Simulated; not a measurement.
# Na2Sc2Si4FCl2, r2SCAN: a self-consistent calculation at fixed positions

Program: an electronic-structure code (development build), plane waves with its own PAW datasets. The cell is a stack of two films. It was generated, and needn't be a real material.

## Input

Lengths are in Å, energies in eV and positions fractional. Keys for the starting density, mixing and convergence are left out.

```yaml
crystal:
  lattice:
    - [6.451249, 0.008067, -0.022153]
    - [0.500099, -3.600655, -0.023347]
    - [-0.035901, 0.062004, 10.338981]
  atoms:
    - { symbol: Na, position: [0.781727, 0.071449, 0.215284] }
    - { symbol: Na, position: [0.731426, 0.587776, 0.558786] }
    - { symbol: Sc, position: [0.308013, 0.758316, 0.052217] }
    - { symbol: Sc, position: [0.256948, 0.315299, 0.386013] }
    - { symbol: Si, position: [0.482573, 0.690067, 0.289502] }
    - { symbol: Si, position: [0.396836, 0.264335, 0.631267] }
    - { symbol: Si, position: [0.068905, 0.408004, 0.138863] }
    - { symbol: Si, position: [0.025285, 0.918333, 0.481988] }
    - { symbol: F, position: [0.206214, 0.774816, 0.836625] }
    - { symbol: Cl, position: [0.452856, 0.229994, 0.924688] }
    - { symbol: Cl, position: [0.997283, 0.244496, 0.73572] }
kpoints:
  mp_grid: { grid: [3, 5, 2], shift: [0.5, 0.5, 0.5] }
magnetization:
  spin_polarized: false
scf:
  occupations: { method: gaussian, width: 0.011 }
  lower_state_search: "off"
hamiltonian:
  pseudopotentials: { kind: paw }
  xc: r2scan
basis:
  ecutwfc: 500
```

## Result

- Free energy: -12788.2591 eV per cell, -1162.5690 eV per atom (its zero depends on the PAW datasets)
- Energy extrapolated to zero smearing: -12788.2586 eV per cell
- Valence electrons: 77
- k-points at the start of the run: 15
- Spin: not polarised

Electrons near each atom are the smooth valence density's integral over a sphere (radii in Å: Na 1.40, Sc 1.40, Si 1.40, F 0.96, Cl 1.28). The spheres may overlap, only waves up to 11 Å⁻¹ are summed, and the values aren't ionic charges.

| Atom | Electrons |
|---|---|
| Na 1 | 8.47 |
| Na 2 | 8.43 |
| Sc 3 | 9.74 |
| Sc 4 | 9.91 |
| Si 5 | 3.29 |
| Si 6 | 2.66 |
| Si 7 | 3.23 |
| Si 8 | 3.05 |
| F 9 | 6.68 |
| Cl 10 | 6.28 |
| Cl 11 | 6.09 |

Long-wave Fourier components of the smooth valence density, as its integral over the cell times exp(-iG·r), in electrons:

| h k l | d, Å | Re | Im |
|---|---|---|---|
| 0 0 1 | 10.338 | 0.13 | -3.96 |
| 1 0 0 | 6.391 | -0.52 | -14.1 |
| 1 0 -1 | 5.449 | -6.98 | -13.8 |
| 1 0 1 | 5.423 | -2.79 | -7.47 |
| 0 0 2 | 5.169 | 1.04 | 1.10 |
| 1 0 -2 | 4.029 | -25.0 | -3.42 |
| 1 0 2 | 4.009 | 6.93 | -8.63 |
| 0 1 0 | 3.601 | -1.46 | -1.59 |
| 0 0 3 | 3.446 | -4.59 | 1.42 |
| 0 1 -1 | 3.413 | 12.1 | 10.7 |
| 0 1 1 | 3.388 | 4.89 | 2.32 |
| 1 1 0 | 3.338 | 5.55 | 0.05 |
| 2 0 0 | 3.196 | -18.9 | 5.38 |
| 1 1 -1 | 3.189 | 5.27 | 4.29 |

This state isn't known to be the ground state.
